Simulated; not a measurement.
# AuMn3NZn4Tb4, a composed functional: a self-consistent calculation at fixed positions

Program: an electronic-structure code (development build), plane waves with its own PAW datasets. The cell is a stack of two films. It was generated, and needn't be a real material.

## Input

Lengths are in Å, energies in eV and positions fractional. Keys for the starting density, mixing and convergence are left out.

```yaml
crystal:
  lattice:
    - [4.512172, -0.003383, 0.047403]
    - [-0.002832, 3.655078, -0.012657]
    - [0.159348, -0.050823, 14.573015]
  atoms:
    - { symbol: Au, position: [0.36504, 0.255917, 0.18105] }
    - { symbol: Mn, position: [0.876016, 0.773368, 0.180626] }
    - { symbol: Mn, position: [0.346423, 0.770178, 0.056578] }
    - { symbol: Mn, position: [0.858981, 0.241881, 0.065466] }
    - { symbol: "N", position: [0.887335, 0.810605, 0.046583] }
    - { symbol: Zn, position: [0.898454, 0.399417, 0.378505] }
    - { symbol: Zn, position: [0.481095, 0.425662, 0.537221] }
    - { symbol: Zn, position: [0.910513, 0.41621, 0.711892] }
    - { symbol: Zn, position: [0.417856, 0.426772, 0.892769] }
    - { symbol: Tb, position: [0.434171, 0.916173, 0.37112] }
    - { symbol: Tb, position: [0.922138, 0.869581, 0.542771] }
    - { symbol: Tb, position: [0.431506, 0.933073, 0.715732] }
    - { symbol: Tb, position: [0.946104, 0.928423, 0.887331] }
kpoints:
  mp_grid: { grid: [4, 5, 2], shift: [0.0, 0.0, 0.5] }
magnetization:
  spin_polarized: false
scf:
  occupations: { method: fermi_dirac, width: 0.0275 }
  lower_state_search: standard
hamiltonian:
  pseudopotentials: { kind: paw }
  xc: { exchange: r2scan, correlation: pbe }
basis:
  ecutwfc: 500
```

## Result

- Free energy: -78354.0356 eV per cell, -6027.2335 eV per atom (its zero depends on the PAW datasets)
- Energy extrapolated to zero smearing: -78354.0150 eV per cell
- Valence electrons: 193
- k-points at the start of the run: 20
- Spin: not polarised

Electrons near each atom are the smooth valence density's integral over a sphere (radii in Å: Au 1.40, Mn 1.40, N 1.02, Zn 1.40, Tb 1.40). The spheres may overlap, only waves up to 11 Å⁻¹ are summed, and the values aren't ionic charges.

| Atom | Electrons |
|---|---|
| Au 1 | 17.94 |
| Mn 2 | 14.49 |
| Mn 3 | 14.42 |
| Mn 4 | 15.62 |
| N 5 | 5.28 |
| Zn 6 | 11.32 |
| Zn 7 | 11.44 |
| Zn 8 | 11.39 |
| Zn 9 | 11.32 |
| Tb 10 | 16.82 |
| Tb 11 | 16.93 |
| Tb 12 | 16.87 |
| Tb 13 | 16.90 |

Long-wave Fourier components of the smooth valence density, as its integral over the cell times exp(-iG·r), in electrons:

| h k l | d, Å | Re | Im |
|---|---|---|---|
| 0 0 1 | 14.570 | 12.0 | -7.66 |
| 0 0 2 | 7.285 | 7.71 | -16.0 |
| 0 0 3 | 4.857 | -11.0 | -16.8 |
| 1 0 0 | 4.511 | 0.74 | 4.53 |
| 1 0 1 | 4.336 | 6.08 | -1.75 |
| 1 0 -1 | 4.284 | 10.4 | -8.43 |
| 1 0 2 | 3.873 | 12.9 | 5.05 |
| 1 0 -2 | 3.799 | 7.12 | 10.3 |
| 0 1 0 | 3.655 | 16.7 | 10.1 |
| 0 0 4 | 3.643 | -19.4 | 4.57 |
| 0 1 -1 | 3.551 | 6.59 | -3.52 |
| 0 1 1 | 3.539 | -1.22 | -0.50 |
| 1 0 3 | 3.341 | -8.04 | 5.05 |
| 0 1 -2 | 3.276 | -2.27 | 5.92 |

This state isn't known to be the ground state.
